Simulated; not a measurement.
# Zn6As4, PBE: a self-consistent calculation at fixed positions

Program: an electronic-structure code (development build), plane waves with its own PAW datasets. The cell is a known structure type with other elements put in, then strained and with its atoms displaced. It was generated, and needn't be a real material.

## Input

Lengths are in Å, energies in eV and positions fractional. Keys for the starting density, mixing and convergence are left out.

```yaml
crystal:
  lattice:
    - [6.021579, -0.076132, 0.135903]
    - [-0.076132, 6.01131, 0.052961]
    - [0.135903, 0.052961, 5.909108]
  atoms:
    - { symbol: Zn, position: [0.997966, 0.493079, 0.493896] }
    - { symbol: Zn, position: [0.015184, 0.500344, 0.989984] }
    - { symbol: Zn, position: [0.519893, 0.9915, 0.51397] }
    - { symbol: Zn, position: [0.997239, 0.007238, 0.504991] }
    - { symbol: Zn, position: [0.497332, 0.991618, 0.982693] }
    - { symbol: Zn, position: [0.498907, 0.515709, 0.992422] }
    - { symbol: As, position: [0.249665, 0.246359, 0.255448] }
    - { symbol: As, position: [0.258675, 0.74431, 0.74947] }
    - { symbol: As, position: [0.748003, 0.752868, 0.234787] }
    - { symbol: As, position: [0.763247, 0.245813, 0.743146] }
kpoints:
  mp_grid: { grid: [3, 3, 3], shift: [0.5, 0.0, 0.5] }
magnetization:
  spin_polarized: false
scf:
  occupations: { method: fermi_dirac }
  lower_state_search: "off"
hamiltonian:
  pseudopotentials: { kind: paw }
  xc: pbe
basis:
  ecutwfc: 420
```

## Result

- Free energy: -39338.3198 eV per cell, -3933.8320 eV per atom (its zero depends on the PAW datasets)
- Energy extrapolated to zero smearing: -39338.2882 eV per cell
- Valence electrons: 132
- k-points at the start of the run: 14
- Spin: not polarised

Electrons near each atom are the smooth valence density's integral over a sphere (radii in Å: Zn 1.40, As 1.40). The spheres may overlap, only waves up to 11 Å⁻¹ are summed, and the values aren't ionic charges.

| Atom | Electrons |
|---|---|
| Zn 1 | 11.22 |
| Zn 2 | 11.22 |
| Zn 3 | 11.24 |
| Zn 4 | 11.24 |
| Zn 5 | 11.24 |
| Zn 6 | 11.21 |
| As 7 | 14.13 |
| As 8 | 14.21 |
| As 9 | 14.10 |
| As 10 | 14.22 |

Long-wave Fourier components of the smooth valence density, as its integral over the cell times exp(-iG·r), in electrons:

| h k l | d, Å | Re | Im |
|---|---|---|---|
| 1 0 0 | 6.015 | 0.28 | 0.35 |
| 0 1 0 | 6.009 | 0.44 | 1.25 |
| 0 0 1 | 5.904 | 0.15 | 3.23 |
| 1 0 1 | 4.314 | -19.7 | -2.98 |
| 1 -1 0 | 4.308 | -19.2 | 7.54 |
| 0 1 1 | 4.251 | -19.5 | 4.85 |
| 1 1 0 | 4.197 | -19.2 | -1.92 |
| 0 1 -1 | 4.173 | -19.0 | 2.98 |
| 1 0 -1 | 4.120 | -19.3 | -0.23 |
| 1 -1 1 | 3.513 | -1.31 | -45.7 |
| 1 1 1 | 3.496 | -0.57 | 42.3 |
| 1 -1 -1 | 3.448 | 3.43 | 44.5 |
| 1 1 -1 | 3.350 | -1.73 | -42.1 |
| 2 0 0 | 3.008 | 9.97 | -0.31 |

This state isn't known to be the ground state.
